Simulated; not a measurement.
# BaRhO3, revPBE: a self-consistent calculation at fixed positions

Program: an electronic-structure code (development build), plane waves with its own PAW datasets. The cell is a known structure type with other elements put in, at an estimated volume. It was generated, and needn't be a real material.

## Input

Lengths are in Å, energies in eV and positions fractional. Keys for the starting density, mixing and convergence are left out.

```yaml
crystal:
  lattice:
    - [4.00043601, 0.0, 0.0]
    - [0.0, 4.00043601, 0.0]
    - [0.0, 0.0, 4.00043601]
  atoms:
    - { symbol: Ba, position: [0.5, 0.5, 0.5] }
    - { symbol: Rh, position: [0.0, 0.0, 0.0] }
    - { symbol: O, position: [0.0, 0.5, 0.0] }
    - { symbol: O, position: [0.5, 0.0, 0.0] }
    - { symbol: O, position: [0.0, 0.0, 0.5] }
kpoints:
  mp_grid: { grid: [5, 5, 5], shift: [0.0, 0.0, 0.0] }
magnetization:
  spin_polarized: false
scf:
  occupations: { method: cold, width: 0.0839 }
  lower_state_search: "off"
hamiltonian:
  pseudopotentials: { kind: paw }
  xc: revpbe
basis:
  ecutwfc: 420
```

## Result

- Free energy: -14070.6159 eV per cell, -2814.1232 eV per atom (its zero depends on the PAW datasets)
- Energy extrapolated to zero smearing: -14070.6147 eV per cell
- Valence electrons: 45
- k-points at the start of the run: 10
- Spin: not polarised

Electrons near each atom are the smooth valence density's integral over a sphere (radii in Å: Ba 1.40, Rh 1.40, O 0.95). The spheres may overlap, only waves up to 11 Å⁻¹ are summed, and the values aren't ionic charges.

| Atom | Electrons |
|---|---|
| Ba 1 | 7.45 |
| Rh 2 | 16.74 |
| O 3 | 5.68 |
| O 4 | 5.68 |
| O 5 | 5.68 |

Long-wave Fourier components of the smooth valence density, as the integral over the cell of the density times exp(-iG·r), in electrons:

| h k l | d, Å | Re | Im |
|---|---|---|---|
| 0 0 1 | 4.000 | 12.5 | 0.00 |
| 0 1 0 | 4.000 | 12.5 | 0.00 |
| 1 0 0 | 4.000 | 12.5 | 0.00 |
| 0 1 1 | 2.829 | 8.71 | 0.00 |
| 0 1 -1 | 2.829 | 8.71 | 0.00 |
| 1 0 1 | 2.829 | 8.71 | 0.00 |
| 1 0 -1 | 2.829 | 8.71 | 0.00 |
| 1 1 0 | 2.829 | 8.71 | 0.00 |
| 1 -1 0 | 2.829 | 8.71 | 0.00 |
| 1 1 1 | 2.310 | -4.46 | 0.00 |
| 1 1 -1 | 2.310 | -4.46 | 0.00 |
| 1 -1 1 | 2.310 | -4.46 | 0.00 |
| 1 -1 -1 | 2.310 | -4.46 | 0.00 |
| 0 0 2 | 2.000 | 16.6 | 0.00 |

This state isn't known to be the ground state.
